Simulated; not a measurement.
# IrCl, r2SCAN: a self-consistent calculation at fixed positions

Program: an electronic-structure code (development build), plane waves with its own PAW datasets. The cell is a crystal's, with a point defect. It was generated, and needn't be a real material.

## Input

Lengths are in Å, energies in eV and positions fractional. Keys for the starting density, mixing and convergence are left out.

```yaml
crystal:
  lattice:
    - [4.117106, 0.004267, 0.002669]
    - [0.004267, 4.111788, 0.002233]
    - [0.002669, 0.002233, 4.126512]
  atoms:
    - { symbol: Ir, position: [0.957622, 0.995931, 0.950482] }
    - { symbol: Cl, position: [0.497762, 0.470405, 0.456022] }
kpoints:
  mp_grid: { grid: [5, 5, 4], shift: [0.0, 0.0, 0.0] }
magnetization:
  spin_polarized: false
scf:
  occupations: { method: fermi_dirac }
  lower_state_search: "off"
hamiltonian:
  pseudopotentials: { kind: paw }
  xc: r2scan
basis:
  ecutwfc: 500
```

## Result

- Free energy: -13025.8614 eV per cell, -6512.9307 eV per atom (its zero depends on the PAW datasets)
- Energy extrapolated to zero smearing: -13025.6879 eV per cell
- Valence electrons: 24
- k-points at the start of the run: 51
- Spin: not polarised

Electrons near each atom are the smooth valence density's integral over a sphere (radii in Å: Ir 1.40, Cl 1.28). The spheres may overlap, only waves up to 11 Å⁻¹ are summed, and the values aren't ionic charges.

| Atom | Electrons |
|---|---|
| Ir 1 | 15.16 |
| Cl 2 | 5.97 |

Long-wave Fourier components of the smooth valence density, as its integral over the cell times exp(-iG·r), in electrons:

| h k l | d, Å | Re | Im |
|---|---|---|---|
| 0 0 1 | 4.127 | 7.19 | 2.49 |
| 1 0 0 | 4.117 | 7.15 | 3.22 |
| 0 1 0 | 4.112 | 7.67 | -0.59 |
| 1 0 1 | 2.916 | 11.3 | 6.22 |
| 0 1 1 | 2.914 | 12.1 | 4.66 |
| 1 0 -1 | 2.913 | 12.8 | -1.28 |
| 1 1 0 | 2.912 | 12.5 | 3.43 |
| 0 1 -1 | 2.911 | 12.5 | -3.02 |
| 1 -1 0 | 2.906 | 12.6 | 1.74 |
| 1 1 1 | 2.381 | 4.38 | 3.36 |
| 1 1 -1 | 2.378 | 5.49 | 0.02 |
| 1 -1 1 | 2.376 | 4.35 | 3.80 |
| 1 -1 -1 | 2.376 | 5.68 | 0.41 |
| 0 0 2 | 2.063 | 6.37 | 4.44 |

This state isn't known to be the ground state.
